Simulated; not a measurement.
# SnRb2I6, LDA: a self-consistent calculation at fixed positions

Program: an electronic-structure code (development build), plane waves with its own PAW datasets. The cell is strained, with displaced atoms. It was generated, and needn't be a real material.

## Input

Lengths are in Å, energies in eV and positions fractional. Keys for the starting density, mixing and convergence are left out.

```yaml
crystal:
  lattice:
    - [-0.02009, 5.637998, 5.62993]
    - [5.65541, -0.063807, 5.673647]
    - [5.628774, 5.655079, -0.037171]
  atoms:
    - { symbol: Sn, position: [0.971807, 0.994658, 0.012409] }
    - { symbol: Rb, position: [0.219691, 0.25826, 0.250357] }
    - { symbol: Rb, position: [0.753869, 0.747497, 0.764382] }
    - { symbol: I, position: [0.742508, 0.246847, 0.268999] }
    - { symbol: I, position: [0.242967, 0.776697, 0.230755] }
    - { symbol: I, position: [0.244059, 0.738528, 0.745074] }
    - { symbol: I, position: [0.727943, 0.24838, 0.751432] }
    - { symbol: I, position: [0.224651, 0.233769, 0.769524] }
    - { symbol: I, position: [0.737855, 0.758791, 0.2597] }
kpoints:
  mp_grid: { grid: [3, 3, 3], shift: [0.0, 0.0, 0.0] }
magnetization:
  spin_polarized: false
scf:
  occupations: { method: cold, width: 0.1946 }
  lower_state_search: "off"
hamiltonian:
  pseudopotentials: { kind: paw }
  xc: lda
basis:
  ecutwfc: 420
```

## Result

- Free energy: -56363.5362 eV per cell, -6262.6151 eV per atom (its zero depends on the PAW datasets)
- Energy extrapolated to zero smearing: -56363.5590 eV per cell
- Valence electrons: 134
- k-points at the start of the run: 14
- Spin: not polarised

Electrons near each atom are the smooth valence density's integral over a sphere (radii in Å: Sn 1.40, Rb 1.40, I 1.40). The spheres may overlap, only waves up to 11 Å⁻¹ are summed, and the values aren't ionic charges.

| Atom | Electrons |
|---|---|
| Sn 1 | 12.24 |
| Rb 2 | 7.42 |
| Rb 3 | 7.42 |
| I 4 | 15.10 |
| I 5 | 15.12 |
| I 6 | 15.09 |
| I 7 | 15.09 |
| I 8 | 15.11 |
| I 9 | 15.13 |

Long-wave Fourier components of the smooth valence density, as the integral over the cell of the density times exp(-iG·r), in electrons:

| h k l | d, Å | Re | Im |
|---|---|---|---|
| 0 1 0 | 6.595 | 15.9 | 0.19 |
| 0 0 1 | 6.554 | 13.3 | -0.79 |
| 1 0 0 | 6.528 | 13.2 | 2.18 |
| 1 1 1 | 6.497 | 7.90 | 1.35 |
| 1 0 1 | 5.678 | 27.0 | -2.90 |
| 1 1 0 | 5.670 | 26.6 | 0.41 |
| 0 1 1 | 5.652 | 26.6 | -2.30 |
| 0 1 -1 | 4.041 | -3.38 | 4.13 |
| 1 -1 0 | 4.022 | -4.08 | 0.76 |
| 1 2 1 | 4.005 | -3.84 | -2.60 |
| 1 0 -1 | 4.001 | -3.88 | -2.50 |
| 1 1 2 | 3.989 | -3.79 | -3.87 |
| 2 1 1 | 3.984 | -4.00 | -1.79 |
| 1 -1 1 | 3.444 | 10.9 | 0.06 |

This state isn't known to be the ground state.
